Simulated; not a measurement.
# Pb4Ge2Br10, a composed functional: a self-consistent calculation at fixed positions

Program: an electronic-structure code (development build), plane waves with its own PAW datasets. The cell is a known structure type with other elements put in, at an estimated volume. It was generated, and needn't be a real material.

## Input

Lengths are in Å, energies in eV and positions fractional. Keys for the starting density, mixing and convergence are left out.

```yaml
crystal:
  lattice:
    - [0.0, 6.820682, 0.0]
    - [4.346236, -3.410341, 6.502434]
    - [4.648178, 3.410341, -6.502434]
  atoms:
    - { symbol: Pb, position: [0.34399, 0.68034, 0.00216] }
    - { symbol: Pb, position: [0.66581, 0.81966, 0.49784] }
    - { symbol: Pb, position: [0.65601, 0.31966, 0.99784] }
    - { symbol: Pb, position: [0.33419, 0.18034, 0.50216] }
    - { symbol: Ge, position: [0.0, 0.0, 0.0] }
    - { symbol: Ge, position: [0.0, 0.5, 0.5] }
    - { symbol: Br, position: [0.239, 0.0143, 0.1309] }
    - { symbol: Br, position: [0.3556, 0.4857, 0.3691] }
    - { symbol: Br, position: [0.761, 0.9857, 0.8691] }
    - { symbol: Br, position: [0.6444, 0.5143, 0.6309] }
    - { symbol: Br, position: [0.7227, 0.8026, 0.128] }
    - { symbol: Br, position: [0.0481, 0.6974, 0.372] }
    - { symbol: Br, position: [0.2773, 0.1974, 0.872] }
    - { symbol: Br, position: [0.9519, 0.3026, 0.628] }
    - { symbol: Br, position: [0.1256, 0.75, 0.75] }
    - { symbol: Br, position: [0.8744, 0.25, 0.25] }
kpoints:
  mp_grid: { grid: [3, 3, 3], shift: [0.0, 0.5, 0.0] }
magnetization:
  spin_polarized: false
scf:
  occupations: { method: fermi_dirac }
  lower_state_search: "off"
hamiltonian:
  pseudopotentials: { kind: paw }
  xc:
    exchange: { pbe: { weight: 1.0, kappa: 1.175, mu: 0.164 } }
    correlation: pbe
basis:
  ecutwfc: 420
```

## Result

- Free energy: -83355.1428 eV per cell, -5209.6964 eV per atom (its zero depends on the PAW datasets)
- Energy extrapolated to zero smearing: -83355.0192 eV per cell
- Valence electrons: 154
- k-points at the start of the run: 10
- Spin: not polarised

Electrons near each atom are the smooth valence density's integral over a sphere (radii in Å: Pb 1.40, Ge 1.40, Br 1.40). The spheres may overlap, only waves up to 11 Å⁻¹ are summed, and the values aren't ionic charges.

| Atom | Electrons |
|---|---|
| Pb 1 | 11.90 |
| Pb 2 | 11.90 |
| Pb 3 | 11.90 |
| Pb 4 | 11.90 |
| Ge 5 | 13.88 |
| Ge 6 | 13.88 |
| Br 7 | 6.29 |
| Br 8 | 6.29 |
| Br 9 | 6.29 |
| Br 10 | 6.29 |
| Br 11 | 6.27 |
| Br 12 | 6.27 |
| Br 13 | 6.27 |
| Br 14 | 6.27 |
| Br 15 | 6.29 |
| Br 16 | 6.29 |

Long-wave Fourier components of the smooth valence density, as its integral over the cell times exp(-iG·r), in electrons:

| h k l | d, Å | Re | Im |
|---|---|---|---|
| 0 1 -1 | 6.502 | 22.8 | 0.00 |
| 1 0 0 | 6.040 | 10.9 | 0.00 |
| 1 -1 1 | 6.040 | 10.9 | 0.00 |
| 1 0 1 | 5.434 | -5.52 | 0.00 |
| 1 -1 0 | 5.434 | 5.52 | 0.00 |
| 0 1 1 | 4.496 | 25.4 | 0.00 |
| 1 0 -1 | 4.199 | -2.90 | 0.00 |
| 1 -1 2 | 4.199 | 2.90 | 0.00 |
| 1 1 0 | 4.141 | 1.69 | 0.00 |
| 1 -2 1 | 4.141 | -1.69 | 0.00 |
| 0 0 2 | 3.739 | 47.7 | 0.00 |
| 0 2 0 | 3.659 | -6.16 | 0.00 |
| 1 1 -1 | 3.659 | 48.3 | 0.00 |
| 1 -2 2 | 3.659 | 48.3 | 0.00 |

This state isn't known to be the ground state.
